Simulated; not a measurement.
# CsI3Sn, PBE: a self-consistent calculation at fixed positions

Program: an electronic-structure code (development build), plane waves with its own PAW datasets. The cell is strained, with displaced atoms. It was generated, and needn't be a real material.

## Input

Lengths are in Å, energies in eV and positions fractional. Keys for the starting density, mixing and convergence are left out.

```yaml
crystal:
  lattice:
    - [6.167568, -0.007836, 0.079564]
    - [-0.007836, 6.181358, 0.010826]
    - [0.079564, 0.010826, 6.294204]
  atoms:
    - { symbol: Cs, position: [0.008889, 0.971281, 0.028737] }
    - { symbol: I, position: [0.008611, 0.505848, 0.464242] }
    - { symbol: I, position: [0.494068, 0.027832, 0.502784] }
    - { symbol: I, position: [0.543737, 0.47801, 0.985092] }
    - { symbol: Sn, position: [0.505666, 0.507203, 0.506994] }
kpoints:
  mp_grid: { grid: [3, 3, 3], shift: [0.0, 0.5, 0.5] }
magnetization:
  spin_polarized: false
scf:
  occupations: { method: gaussian, width: 0.0264 }
  lower_state_search: "off"
hamiltonian:
  pseudopotentials: { kind: paw }
  xc: pbe
basis:
  ecutwfc: 420
```

## Result

- Free energy: -34238.3689 eV per cell, -6847.6738 eV per atom (its zero depends on the PAW datasets)
- Energy extrapolated to zero smearing: -34238.3689 eV per cell
- Valence electrons: 74
- k-points at the start of the run: 14
- Spin: not polarised

Electrons near each atom are the smooth valence density's integral over a sphere (radii in Å: Cs 1.40, I 1.40, Sn 1.40). The spheres may overlap, only waves up to 11 Å⁻¹ are summed, and the values aren't ionic charges.

| Atom | Electrons |
|---|---|
| Cs 1 | 6.66 |
| I 2 | 15.09 |
| I 3 | 15.12 |
| I 4 | 15.10 |
| Sn 5 | 12.02 |

Long-wave Fourier components of the smooth valence density, as its integral over the cell times exp(-iG·r), in electrons:

| h k l | d, Å | Re | Im |
|---|---|---|---|
| 0 0 1 | 6.293 | -20.0 | -2.35 |
| 0 1 0 | 6.181 | -20.3 | -2.36 |
| 1 0 0 | 6.166 | -19.6 | 2.73 |
| 1 0 1 | 4.462 | 2.62 | -1.65 |
| 0 1 1 | 4.418 | 2.69 | 1.00 |
| 0 1 -1 | 4.402 | 1.73 | -0.12 |
| 1 -1 0 | 4.371 | 1.40 | -8.86 |
| 1 1 0 | 4.360 | 2.31 | 1.00 |
| 1 0 -1 | 4.349 | 3.66 | 9.73 |
| 1 1 1 | 3.619 | 29.7 | 0.18 |
| 1 -1 1 | 3.616 | 28.5 | -0.34 |
| 1 -1 -1 | 3.564 | 27.4 | -6.47 |
| 1 1 -1 | 3.550 | 28.3 | -6.06 |
| 0 0 2 | 3.146 | 41.8 | 4.30 |

This state isn't known to be the ground state.
